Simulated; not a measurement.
# Mn4Er2, a composed functional: a self-consistent calculation at fixed positions

Program: an electronic-structure code (development build), plane waves with its own PAW datasets. The cell is a known structure type with other elements put in, at an estimated volume. It was generated, and needn't be a real material.

## Input

Lengths are in Å, energies in eV and positions fractional. Keys for the starting density, mixing and convergence are left out.

```yaml
crystal:
  lattice:
    - [0.0, 3.736455, 3.736455]
    - [3.736455, 0.0, 3.736455]
    - [3.736455, 3.736455, 0.0]
  atoms:
    - { symbol: Mn, position: [0.625, 0.625, 0.625], spin: 4.5 }
    - { symbol: Mn, position: [0.125, 0.625, 0.625], spin: 4.5 }
    - { symbol: Mn, position: [0.625, 0.625, 0.125], spin: 4.5 }
    - { symbol: Mn, position: [0.625, 0.125, 0.625], spin: 4.5 }
    - { symbol: Er, position: [0.0, 0.0, 0.0], spin: 3.0 }
    - { symbol: Er, position: [0.25, 0.25, 0.25], spin: 3.0 }
kpoints:
  mp_grid: { grid: [4, 4, 4], shift: [0, 0, 0] }
magnetization:
  spin_polarized: true
scf:
  occupations: { method: fermi_dirac }
hamiltonian:
  pseudopotentials: { kind: paw }
  xc: { preset: r2scan0, exx: 0.214 }
basis:
  ecutwfc: 500
```

## Result

- Free energy: -39802.6459 eV per cell, -6633.7743 eV per atom (its zero depends on the PAW datasets)
- Energy extrapolated to zero smearing: -39802.6253 eV per cell
- Valence electrons: 104
- k-points at the start of the run: 8
- Spin: collinear
- Total spin moment of the cell: about 0.0 μB

Electrons near each atom are the smooth valence density's integral over a sphere (radii in Å: Mn 1.40, Er 1.40). The spheres may overlap, only waves up to 11 Å⁻¹ are summed, and the values aren't ionic charges. The spin moments are the program's own, from other spheres that don't overlap.

| Atom | Electrons | Spin moment, μB |
|---|---|---|
| Mn 1 | 14.44 | -4.03 |
| Mn 2 | 14.44 | 4.03 |
| Mn 3 | 14.44 | -4.03 |
| Mn 4 | 14.44 | 4.03 |
| Er 5 | 20.00 | -3.10 |
| Er 6 | 20.00 | 3.10 |

Long-wave Fourier components of the smooth valence density, as its integral over the cell times exp(-iG·r), in electrons:

| h k l | d, Å | Re | Im |
|---|---|---|---|
| 0 0 1 | 4.314 | -0.03 | 0.04 |
| 0 1 0 | 4.314 | -0.04 | 0.03 |
| 1 0 0 | 4.314 | -0.04 | 0.03 |
| 1 1 1 | 4.314 | -0.03 | -0.04 |
| 1 2 1 | 2.642 | 26.2 | -0.01 |
| 2 1 1 | 2.642 | 26.2 | -0.01 |
| 0 1 -1 | 2.642 | 26.2 | -0.01 |
| 1 0 -1 | 2.642 | 26.2 | -0.01 |
| 1 1 2 | 2.642 | 26.2 | 0.00 |
| 1 -1 0 | 2.642 | 26.2 | 0.00 |
| 2 2 1 | 2.253 | 23.2 | -23.2 |
| 0 1 2 | 2.253 | 23.2 | 23.3 |
| 0 2 1 | 2.253 | 23.3 | 23.2 |
| 1 0 2 | 2.253 | 23.2 | 23.3 |

This state isn't known to be the ground state. A hybrid can settle in a wrong state on a partly filled d or f shell, so these values are doubtful.
